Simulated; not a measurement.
# K2PdCl6, BLYP: a self-consistent calculation at fixed positions

Program: an electronic-structure code (development build), plane waves with its own PAW datasets. The cell is a known structure type with other elements put in, at an estimated volume. It was generated, and needn't be a real material.

## Input

Lengths are in Å, energies in eV and positions fractional. Keys for the starting density, mixing and convergence are left out.

```yaml
crystal:
  lattice:
    - [0.0, 4.949574, 4.949574]
    - [4.949574, 0.0, 4.949574]
    - [4.949574, 4.949574, 0.0]
  atoms:
    - { symbol: K, position: [0.25, 0.25, 0.25] }
    - { symbol: K, position: [0.75, 0.75, 0.75] }
    - { symbol: Pd, position: [0.0, 0.0, 0.0] }
    - { symbol: Cl, position: [0.756, 0.244, 0.244] }
    - { symbol: Cl, position: [0.244, 0.756, 0.244] }
    - { symbol: Cl, position: [0.244, 0.756, 0.756] }
    - { symbol: Cl, position: [0.756, 0.244, 0.756] }
    - { symbol: Cl, position: [0.244, 0.244, 0.756] }
    - { symbol: Cl, position: [0.756, 0.756, 0.244] }
kpoints:
  mp_grid: { grid: [3, 3, 3], shift: [0.0, 0.0, 0.0] }
magnetization:
  spin_polarized: false
scf:
  occupations: { method: gaussian, width: 0.0639 }
  lower_state_search: "off"
hamiltonian:
  pseudopotentials: { kind: paw }
  xc: blyp
basis:
  ecutwfc: 420
```

## Result

- Free energy: -16592.6952 eV per cell, -1843.6328 eV per atom (its zero depends on the PAW datasets)
- Energy extrapolated to zero smearing: -16592.6952 eV per cell
- Valence electrons: 78
- k-points at the start of the run: 4
- Spin: not polarised

Electrons near each atom are the smooth valence density's integral over a sphere (radii in Å: K 1.40, Pd 1.40, Cl 1.28). The spheres may overlap, only waves up to 11 Å⁻¹ are summed, and the values aren't ionic charges.

| Atom | Electrons |
|---|---|
| K 1 | 7.78 |
| K 2 | 7.78 |
| Pd 3 | 17.19 |
| Cl 4 | 6.15 |
| Cl 5 | 6.15 |
| Cl 6 | 6.15 |
| Cl 7 | 6.15 |
| Cl 8 | 6.15 |
| Cl 9 | 6.15 |

Long-wave Fourier components of the smooth valence density, as its integral over the cell times exp(-iG·r), in electrons:

| h k l | d, Å | Re | Im |
|---|---|---|---|
| 0 0 1 | 5.715 | 16.9 | 0.00 |
| 0 1 0 | 5.715 | 16.9 | 0.00 |
| 1 0 0 | 5.715 | 16.9 | 0.00 |
| 1 1 1 | 5.715 | 16.9 | 0.00 |
| 0 1 1 | 4.950 | 12.0 | 0.00 |
| 1 0 1 | 4.950 | 12.0 | 0.00 |
| 1 1 0 | 4.950 | 12.0 | 0.00 |
| 0 1 -1 | 3.500 | 15.5 | 0.00 |
| 1 0 -1 | 3.500 | 15.5 | 0.00 |
| 1 1 2 | 3.500 | 15.5 | 0.00 |
| 1 2 1 | 3.500 | 15.5 | 0.00 |
| 1 -1 0 | 3.500 | 15.5 | 0.00 |
| 2 1 1 | 3.500 | 15.5 | 0.00 |
| 0 1 2 | 2.985 | 11.2 | 0.00 |

This state isn't known to be the ground state.
